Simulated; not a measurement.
# K2SAg6, HSE06: a self-consistent calculation at fixed positions

Program: an electronic-structure code (development build), plane waves with its own PAW datasets. The cell is a known structure type with other elements put in, at an estimated volume. It was generated, and needn't be a real material.

## Input

Lengths are in Å, energies in eV and positions fractional. Keys for the starting density, mixing and convergence are left out.

```yaml
crystal:
  lattice:
    - [0.0, 4.606407, 4.606407]
    - [4.606407, 0.0, 4.606407]
    - [4.606407, 4.606407, 0.0]
  atoms:
    - { symbol: K, position: [0.25, 0.25, 0.25] }
    - { symbol: K, position: [0.75, 0.75, 0.75] }
    - { symbol: S, position: [0.0, 0.0, 0.0] }
    - { symbol: Ag, position: [0.757, 0.243, 0.243] }
    - { symbol: Ag, position: [0.243, 0.757, 0.243] }
    - { symbol: Ag, position: [0.243, 0.757, 0.757] }
    - { symbol: Ag, position: [0.757, 0.243, 0.757] }
    - { symbol: Ag, position: [0.243, 0.243, 0.757] }
    - { symbol: Ag, position: [0.757, 0.757, 0.243] }
kpoints:
  mp_grid: { grid: [2, 2, 2], shift: [0, 0, 0] }
magnetization:
  spin_polarized: false
scf:
  occupations: { method: fermi_dirac }
hamiltonian:
  pseudopotentials: { kind: paw }
  xc: hse06
basis:
  ecutwfc: 420
```

## Result

The hybrid ran on the mesh above. Its free energy and density were then corrected to a 4×4×4 mesh, by adding the change that a PBE run showed between the two meshes.

- Free energy: -49537.8973 eV per cell, -5504.2108 eV per atom (its zero depends on the PAW datasets)
- Valence electrons: 138
- k-points at the start of the run: 3
- Spin: not polarised

Electrons near each atom are the smooth valence density's integral over a sphere (radii in Å: K 1.40, S 1.32, Ag 1.40). The spheres may overlap, only waves up to 11 Å⁻¹ are summed, and the values aren't ionic charges.

| Atom | Electrons |
|---|---|
| K 1 | 7.93 |
| K 2 | 7.93 |
| S 3 | 6.23 |
| Ag 4 | 18.15 |
| Ag 5 | 18.15 |
| Ag 6 | 18.15 |
| Ag 7 | 18.15 |
| Ag 8 | 18.15 |
| Ag 9 | 18.15 |

Long-wave Fourier components of the smooth valence density, as its integral over the cell times exp(-iG·r), in electrons:

| h k l | d, Å | Re | Im |
|---|---|---|---|
| 0 0 1 | 5.319 | 8.81 | 0.00 |
| 0 1 0 | 5.319 | 8.81 | 0.00 |
| 1 0 0 | 5.319 | 8.81 | 0.00 |
| 1 1 1 | 5.319 | 8.81 | 0.00 |
| 0 1 1 | 4.606 | 22.5 | 0.00 |
| 1 0 1 | 4.606 | 22.5 | 0.00 |
| 1 1 0 | 4.606 | 22.5 | 0.00 |
| 1 1 2 | 3.257 | -12.7 | 0.00 |
| 1 -1 0 | 3.257 | -12.7 | 0.00 |
| 0 1 -1 | 3.257 | -12.7 | 0.00 |
| 1 0 -1 | 3.257 | -12.7 | 0.00 |
| 1 2 1 | 3.257 | -12.7 | 0.00 |
| 2 1 1 | 3.257 | -12.7 | 0.00 |
| 0 1 2 | 2.778 | 1.19 | 0.00 |

This state isn't known to be the ground state.
